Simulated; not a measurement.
# SeK2, r2SCAN: a self-consistent calculation at fixed positions

Program: an electronic-structure code (development build), plane waves with its own PAW datasets. The cell is a known structure type with other elements put in, then strained and with its atoms displaced. It was generated, and needn't be a real material.

## Input

Lengths are in Å, energies in eV and positions fractional. Keys for the starting density, mixing and convergence are left out.

```yaml
crystal:
  lattice:
    - [-0.014594, 3.963248, 3.947162]
    - [3.981556, -0.037031, 3.969598]
    - [3.957421, 3.961549, -0.012896]
  atoms:
    - { symbol: Se, position: [0.001689, 0.975027, 0.055363] }
    - { symbol: K, position: [0.214199, 0.301611, 0.23526] }
    - { symbol: K, position: [0.736879, 0.846096, 0.70579] }
kpoints:
  mp_grid: { grid: [4, 4, 4], shift: [0.5, 0.0, 0.5] }
magnetization:
  spin_polarized: false
scf:
  occupations: { method: fermi_dirac }
  lower_state_search: "off"
hamiltonian:
  pseudopotentials: { kind: paw }
  xc: r2scan
basis:
  ecutwfc: 500
```

## Result

- Free energy: -8566.6895 eV per cell, -2855.5632 eV per atom (its zero depends on the PAW datasets)
- Energy extrapolated to zero smearing: -8566.6895 eV per cell
- Valence electrons: 34
- k-points at the start of the run: 32
- Spin: not polarised

Electrons near each atom are the smooth valence density's integral over a sphere (radii in Å: Se 1.40, K 1.40). The spheres may overlap, only waves up to 11 Å⁻¹ are summed, and the values aren't ionic charges.

| Atom | Electrons |
|---|---|
| Se 1 | 14.98 |
| K 2 | 7.84 |
| K 3 | 7.83 |

Long-wave Fourier components of the smooth valence density, as the integral over the cell of the density times exp(-iG·r), in electrons:

| h k l | d, Å | Re | Im |
|---|---|---|---|
| 0 1 0 | 4.621 | 15.3 | 1.34 |
| 1 0 0 | 4.586 | 14.7 | -0.01 |
| 0 0 1 | 4.584 | 11.7 | -4.93 |
| 1 1 1 | 4.564 | 11.9 | -2.55 |
| 1 0 1 | 3.981 | 0.36 | -8.60 |
| 0 1 1 | 3.977 | 0.74 | 0.96 |
| 1 1 0 | 3.965 | 1.19 | 5.54 |
| 1 -1 0 | 2.827 | 18.0 | 3.80 |
| 0 1 -1 | 2.822 | 16.5 | -0.58 |
| 1 2 1 | 2.811 | 18.0 | -5.58 |
| 1 0 -1 | 2.804 | 19.1 | 3.15 |
| 1 1 2 | 2.800 | 18.2 | -4.84 |
| 2 1 1 | 2.797 | 19.4 | -1.91 |
| 1 -1 1 | 2.412 | 7.03 | -5.46 |

This state isn't known to be the ground state.
